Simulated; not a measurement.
# Cr4S4C2, r2SCAN +U: a self-consistent calculation at fixed positions

Program: an electronic-structure code (development build), plane waves with its own PAW datasets. The cell is a known structure type with other elements put in, at an estimated volume. It was generated, and needn't be a real material.

## Input

Lengths are in Å, energies in eV and positions fractional. Keys for the starting density, mixing and convergence are left out.

```yaml
crystal:
  lattice:
    - [3.151128, 0.0, 8.238815]
    - [-1.575564, 2.728959, 0.0]
    - [3.151128, 0.0, -8.238815]
  atoms:
    - { symbol: Cr, position: [0.23715, 0.6667, 0.09615], spin: 3.0 }
    - { symbol: Cr, position: [0.73715, 0.6667, 0.59615], spin: 3.0 }
    - { symbol: Cr, position: [0.26285, 0.3333, 0.40385], spin: 3.0 }
    - { symbol: Cr, position: [0.76285, 0.3333, 0.90385], spin: 3.0 }
    - { symbol: S, position: [0.00015, 0.6667, 0.33315] }
    - { symbol: S, position: [0.50015, 0.6667, 0.83315] }
    - { symbol: S, position: [0.49985, 0.3333, 0.16685] }
    - { symbol: S, position: [0.99985, 0.3333, 0.66685] }
    - { symbol: C, position: [0.0, 0.0, 0.0] }
    - { symbol: C, position: [0.5, 0.0, 0.5] }
kpoints:
  mp_grid: { grid: [4, 7, 4], shift: [0.5, 0.5, 0.5] }
magnetization:
  spin_polarized: true
scf:
  occupations: { method: gaussian, width: 0.2021 }
hamiltonian:
  pseudopotentials: { kind: paw }
  xc: r2scan
  hubbard:
    projectors: all-electron-ortho-atomic
    sites: [{ species: Cr, l: d, u_eff: 3.35 }]
    double_counting: amf
basis:
  ecutwfc: 500
```

## Result

- Free energy: -17662.7705 eV per cell, -1766.2770 eV per atom (its zero depends on the PAW datasets)
- Energy extrapolated to zero smearing: -17662.7399 eV per cell
- Valence electrons: 88
- k-points at the start of the run: 56 (the crystal's symmetry wasn't imposed)
- Spin: collinear
- Total spin moment of the cell: about 3.2 μB

Electrons near each atom are the smooth valence density's integral over a sphere (radii in Å: Cr 1.40, S 1.32, C 1.06). The spheres may overlap, only waves up to 11 Å⁻¹ are summed, and the values aren't ionic charges. The spin moments are the program's own, from other spheres that don't overlap.

| Atom | Electrons | Spin moment, μB |
|---|---|---|
| Cr 1 | 13.62 | 0.60 |
| Cr 2 | 13.61 | 0.63 |
| Cr 3 | 13.61 | 0.63 |
| Cr 4 | 13.62 | 0.60 |
| S 5 | 5.30 | 0.05 |
| S 6 | 5.30 | 0.11 |
| S 7 | 5.30 | 0.11 |
| S 8 | 5.30 | 0.05 |
| C 9 | 3.80 | -0.03 |
| C 10 | 3.81 | -0.02 |

Long-wave Fourier components of the smooth valence density, as its integral over the cell times exp(-iG·r), in electrons:

| h k l | d, Å | Re | Im |
|---|---|---|---|
| 1 0 -1 | 8.239 | 29.8 | 0.00 |
| 2 0 -2 | 4.119 | -10.6 | 0.00 |
| 0 1 -1 | 3.095 | -0.04 | 0.00 |
| 1 -1 0 | 3.095 | -0.04 | 0.00 |
| 3 0 -3 | 2.746 | -18.1 | 0.00 |
| 0 1 0 | 2.729 | -17.6 | 0.00 |
| 1 0 1 | 2.729 | -17.6 | 0.00 |
| 1 -1 1 | 2.729 | -17.6 | 0.00 |
| 1 1 -1 | 2.591 | 12.0 | 0.00 |
| 1 -1 -1 | 2.591 | -21.4 | 0.00 |
| 0 0 2 | 2.591 | 12.0 | 0.00 |
| 0 1 -2 | 2.591 | -21.4 | 0.00 |
| 2 0 0 | 2.591 | -21.5 | 0.00 |
| 2 -1 0 | 2.591 | 11.9 | 0.00 |

This state isn't known to be the ground state.
